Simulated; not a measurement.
# CaVC2N6, r2SCAN: a self-consistent calculation at fixed positions

Program: an electronic-structure code (development build), plane waves with its own PAW datasets. The cell is a known structure type with other elements put in, at an estimated volume. It was generated, and needn't be a real material.

## Input

Lengths are in Å, energies in eV and positions fractional. Keys for the starting density, mixing and convergence are left out.

```yaml
crystal:
  lattice:
    - [4.86393878, 0.0, 0.0]
    - [-2.43196939, 4.21229728, 0.0]
    - [-2.43196939, 1.40409574, 5.39729311]
  atoms:
    - { symbol: Ca, position: [0.0, 0.0, 0.0] }
    - { symbol: V, position: [0.5, 0.5, 0.5] }
    - { symbol: C, position: [0.24289, 0.75711, 0.72867] }
    - { symbol: C, position: [0.75711, 0.24289, 0.27133] }
    - { symbol: "N", position: [0.49193, 0.72067, 0.73179] }
    - { symbol: "N", position: [0.27933, 0.03947, 0.73179] }
    - { symbol: "N", position: [0.96053, 0.50807, 0.73179] }
    - { symbol: "N", position: [0.50807, 0.27933, 0.26821] }
    - { symbol: "N", position: [0.72067, 0.96053, 0.26821] }
    - { symbol: "N", position: [0.03947, 0.49193, 0.26821] }
kpoints:
  mp_grid: { grid: [5, 5, 4], shift: [0.5, 0.5, 0.5] }
magnetization:
  spin_polarized: false
scf:
  occupations: { method: fermi_dirac }
  lower_state_search: "off"
hamiltonian:
  pseudopotentials: { kind: paw }
  xc: r2scan
basis:
  ecutwfc: 500
```

## Result

- Free energy: -7549.4940 eV per cell, -754.9494 eV per atom (its zero depends on the PAW datasets)
- Energy extrapolated to zero smearing: -7549.4023 eV per cell
- Valence electrons: 61
- k-points at the start of the run: 50
- Spin: not polarised

Electrons near each atom are the smooth valence density's integral over a sphere (radii in Å: Ca 1.40, V 1.40, C 1.06, N 1.02). The spheres may overlap, only waves up to 11 Å⁻¹ are summed, and the values aren't ionic charges.

| Atom | Electrons |
|---|---|
| Ca 1 | 8.57 |
| V 2 | 12.24 |
| C 3 | 5.68 |
| C 4 | 5.68 |
| N 5 | 5.16 |
| N 6 | 5.16 |
| N 7 | 5.16 |
| N 8 | 5.16 |
| N 9 | 5.16 |
| N 10 | 5.16 |

Long-wave Fourier components of the smooth valence density, as its integral over the cell times exp(-iG·r), in electrons:

| h k l | d, Å | Re | Im |
|---|---|---|---|
| 0 0 1 | 5.397 | -6.81 | 0.00 |
| 1 0 0 | 4.077 | -4.27 | 0.00 |
| 1 -1 -1 | 4.077 | -4.27 | 0.00 |
| 0 1 0 | 4.077 | -4.27 | 0.00 |
| 1 0 -1 | 3.737 | 4.89 | 0.00 |
| 0 1 1 | 3.737 | 4.89 | 0.00 |
| 1 -1 0 | 3.737 | 4.89 | 0.00 |
| 1 0 1 | 2.919 | 22.8 | 0.00 |
| 1 -1 -2 | 2.919 | 22.8 | 0.00 |
| 0 1 -1 | 2.919 | 22.8 | 0.00 |
| 0 0 2 | 2.699 | -8.99 | 0.00 |
| 1 0 -2 | 2.567 | 0.77 | 0.00 |
| 0 1 2 | 2.567 | 0.77 | 0.00 |
| 1 -1 1 | 2.567 | 0.77 | 0.00 |

This state isn't known to be the ground state.
